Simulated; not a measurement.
# Br4Ga4Pt4, a composed functional: a self-consistent calculation at fixed positions

Program: an electronic-structure code (development build), plane waves with its own PAW datasets. The cell is a known structure type with other elements put in, then strained and with its atoms displaced. It was generated, and needn't be a real material.

## Input

Lengths are in Å, energies in eV and positions fractional. Keys for the starting density, mixing and convergence are left out.

```yaml
crystal:
  lattice:
    - [7.558283, 0.019196, 0.029571]
    - [0.011835, 4.352644, -0.058837]
    - [0.031263, -0.100896, 7.625272]
  atoms:
    - { symbol: Br, position: [0.008314, 0.246383, 0.702782] }
    - { symbol: Br, position: [0.502131, 0.749783, 0.190557] }
    - { symbol: Br, position: [0.513001, 0.235355, 0.804195] }
    - { symbol: Br, position: [0.990703, 0.752227, 0.30509] }
    - { symbol: Ga, position: [0.164048, 0.25541, 0.07435] }
    - { symbol: Ga, position: [0.331155, 0.743739, 0.570368] }
    - { symbol: Ga, position: [0.670753, 0.2675, 0.427696] }
    - { symbol: Ga, position: [0.840107, 0.762052, 0.930903] }
    - { symbol: Pt, position: [0.289699, 0.262316, 0.405537] }
    - { symbol: Pt, position: [0.185328, 0.73959, 0.905429] }
    - { symbol: Pt, position: [0.788782, 0.247939, 0.100679] }
    - { symbol: Pt, position: [0.702821, 0.75788, 0.60202] }
kpoints:
  mp_grid: { grid: [3, 4, 3], shift: [0.0, 0.5, 0.0] }
magnetization:
  spin_polarized: false
scf:
  occupations: { method: fermi_dirac }
  lower_state_search: "off"
hamiltonian:
  pseudopotentials: { kind: paw }
  xc: { exchange: { pbe: 0.2, rpbe: 0.8 }, correlation: lda }
basis:
  ecutwfc: 420
```

## Result

- Free energy: -77101.0660 eV per cell, -6425.0888 eV per atom (its zero depends on the PAW datasets)
- Energy extrapolated to zero smearing: -77100.9549 eV per cell
- Valence electrons: 152
- k-points at the start of the run: 18
- Spin: not polarised

Electrons near each atom are the smooth valence density's integral over a sphere (radii in Å: Br 1.40, Ga 1.40, Pt 1.40). The spheres may overlap, only waves up to 11 Å⁻¹ are summed, and the values aren't ionic charges.

| Atom | Electrons |
|---|---|
| Br 1 | 6.05 |
| Br 2 | 6.05 |
| Br 3 | 6.06 |
| Br 4 | 6.04 |
| Ga 5 | 11.91 |
| Ga 6 | 11.91 |
| Ga 7 | 11.90 |
| Ga 8 | 11.96 |
| Pt 9 | 16.91 |
| Pt 10 | 16.95 |
| Pt 11 | 16.92 |
| Pt 12 | 16.90 |

Long-wave Fourier components of the smooth valence density, as its integral over the cell times exp(-iG·r), in electrons:

| h k l | d, Å | Re | Im |
|---|---|---|---|
| 0 0 1 | 7.623 | 0.47 | -0.22 |
| 1 0 0 | 7.558 | 2.62 | 1.16 |
| 1 0 1 | 5.389 | 28.1 | 1.65 |
| 1 0 -1 | 5.346 | 28.1 | 0.41 |
| 0 1 0 | 4.351 | -1.70 | 0.06 |
| 0 1 -1 | 3.823 | 34.0 | -0.95 |
| 0 0 2 | 3.812 | 30.2 | -0.90 |
| 1 1 0 | 3.780 | 0.36 | 4.34 |
| 2 0 0 | 3.779 | -46.3 | -4.71 |
| 1 -1 0 | 3.762 | 0.67 | 1.42 |
| 0 1 1 | 3.736 | -30.5 | 2.11 |
| 1 0 2 | 3.414 | 17.8 | 0.93 |
| 1 1 -1 | 3.413 | 8.97 | 4.15 |
| 1 -1 1 | 3.411 | -8.82 | -1.24 |

This state isn't known to be the ground state.
